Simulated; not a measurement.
# Ca2Ni2Ge2H2, a composed functional: a self-consistent calculation at fixed positions

Program: an electronic-structure code (development build), plane waves with its own PAW datasets. The cell is strained, with displaced atoms. It was generated, and needn't be a real material.

## Input

Lengths are in Å, energies in eV and positions fractional. Keys for the starting density, mixing and convergence are left out.

```yaml
crystal:
  lattice:
    - [3.960103, -0.038717, -0.067926]
    - [-0.038717, 4.051448, 0.016338]
    - [-0.131787, 0.031699, 7.85693]
  atoms:
    - { symbol: Ca, position: [0.199518, 0.232717, 0.202898] }
    - { symbol: Ca, position: [0.709218, 0.760234, 0.853652] }
    - { symbol: Ni, position: [0.729146, 0.191238, 0.506815] }
    - { symbol: Ni, position: [0.239847, 0.761939, 0.498987] }
    - { symbol: Ge, position: [0.270552, 0.235485, 0.666318] }
    - { symbol: Ge, position: [0.757513, 0.743616, 0.330616] }
    - { symbol: H, position: [0.714082, 0.282718, 0.022202] }
    - { symbol: H, position: [0.227503, 0.768572, 0.01035] }
kpoints:
  mp_grid: { grid: [5, 5, 3], shift: [0.5, 0.0, 0.5] }
magnetization:
  spin_polarized: false
scf:
  occupations: { method: fermi_dirac }
  lower_state_search: "off"
hamiltonian:
  pseudopotentials: { kind: paw }
  xc:
    exchange: { pbe: { weight: 1.0, kappa: 1.272, mu: 0.2762 } }
    correlation: lda
basis:
  ecutwfc: 420
```

## Result

- Free energy: -24273.3906 eV per cell, -3034.1738 eV per atom (its zero depends on the PAW datasets)
- Energy extrapolated to zero smearing: -24273.3408 eV per cell
- Valence electrons: 86
- k-points at the start of the run: 38
- Spin: not polarised

Electrons near each atom are the smooth valence density's integral over a sphere (radii in Å: Ca 1.40, Ni 1.38, Ge 1.40, H 0.66). The spheres may overlap, only waves up to 11 Å⁻¹ are summed, and the values aren't ionic charges.

| Atom | Electrons |
|---|---|
| Ca 1 | 8.51 |
| Ca 2 | 8.42 |
| Ni 3 | 17.88 |
| Ni 4 | 17.85 |
| Ge 5 | 13.19 |
| Ge 6 | 13.22 |
| H 7 | 0.69 |
| H 8 | 0.70 |

Long-wave Fourier components of the smooth valence density, as its integral over the cell times exp(-iG·r), in electrons:

| h k l | d, Å | Re | Im |
|---|---|---|---|
| 0 0 1 | 7.853 | -37.3 | -1.16 |
| 0 1 0 | 4.051 | 8.40 | 1.05 |
| 1 0 0 | 3.958 | -1.61 | 0.07 |
| 0 0 2 | 3.927 | 13.3 | 1.08 |
| 0 1 1 | 3.611 | 1.55 | 2.37 |
| 0 1 -1 | 3.589 | -14.3 | 0.12 |
| 1 0 -1 | 3.583 | -6.05 | 7.15 |
| 1 0 1 | 3.487 | 7.91 | -2.69 |
| 1 -1 0 | 2.858 | 1.29 | 0.66 |
| 1 0 -2 | 2.836 | 20.8 | 2.96 |
| 0 1 2 | 2.830 | -20.6 | 2.22 |
| 0 1 -2 | 2.809 | 30.3 | 5.01 |
| 1 1 0 | 2.804 | -2.29 | 3.46 |
| 1 0 2 | 2.742 | -23.4 | 1.69 |

This state isn't known to be the ground state.
